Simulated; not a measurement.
# N, CAM-B3LYP: a self-consistent calculation at fixed positions

Program: an electronic-structure code (development build), plane waves with its own PAW datasets. The system is an isolated atom, molecule or cluster in a periodic box.

## Input

Lengths are in Å, energies in eV and positions fractional. Keys for the starting density, mixing and convergence are left out.

```yaml
crystal:
  lattice:
    - [7.582601, 0.0, 0.0]
    - [0.0, 7.582601, 0.0]
    - [0.0, 0.0, 7.582601]
  atoms:
    - { symbol: "N", position: [0.5, 0.5, 0.5], spin: 3.0 }
kpoints:
  mp_grid: { grid: [1, 1, 1], shift: [0, 0, 0] }
magnetization:
  spin_polarized: true
scf:
  occupations: { method: fermi_dirac, width: 0.0646 }
hamiltonian:
  pseudopotentials: { kind: paw }
  xc: cam_b3lyp
basis:
  ecutwfc: 420
```

## Result

- Free energy: -380.0839 eV per cell, -380.0839 eV per atom (its zero depends on the PAW datasets)
- Valence electrons: 5
- k-points at the start of the run: 1
- Spin: collinear
- Total spin moment of the cell: about 3.0 μB

Electrons near each atom are the smooth valence density's integral over a sphere (radii in Å: N 1.02). The spheres may overlap, only waves up to 11 Å⁻¹ are summed, and the values aren't ionic charges. The spin moments are the program's own, from other spheres that don't overlap.

| Atom | Electrons | Spin moment, μB |
|---|---|---|
| N 1 | 4.04 | 3.00 |

Long-wave Fourier components of the smooth valence density, as its integral over the cell times exp(-iG·r), in electrons:

| h k l | d, Å | Re | Im |
|---|---|---|---|
| 0 0 1 | 7.583 | -4.63 | 0.00 |
| 0 1 0 | 7.583 | -4.63 | 0.00 |
| 1 0 0 | 7.583 | -4.63 | 0.00 |
| 0 1 1 | 5.362 | 4.29 | 0.00 |
| 0 1 -1 | 5.362 | 4.29 | 0.00 |
| 1 0 1 | 5.362 | 4.29 | 0.00 |
| 1 0 -1 | 5.362 | 4.29 | 0.00 |
| 1 1 0 | 5.362 | 4.29 | 0.00 |
| 1 -1 0 | 5.362 | 4.29 | 0.00 |
| 1 1 1 | 4.378 | -3.99 | 0.00 |
| 1 1 -1 | 4.378 | -3.99 | 0.00 |
| 1 -1 1 | 4.378 | -3.99 | 0.00 |
| 1 -1 -1 | 4.378 | -3.99 | 0.00 |
| 0 0 2 | 3.791 | 3.71 | 0.00 |

This state isn't known to be the ground state.
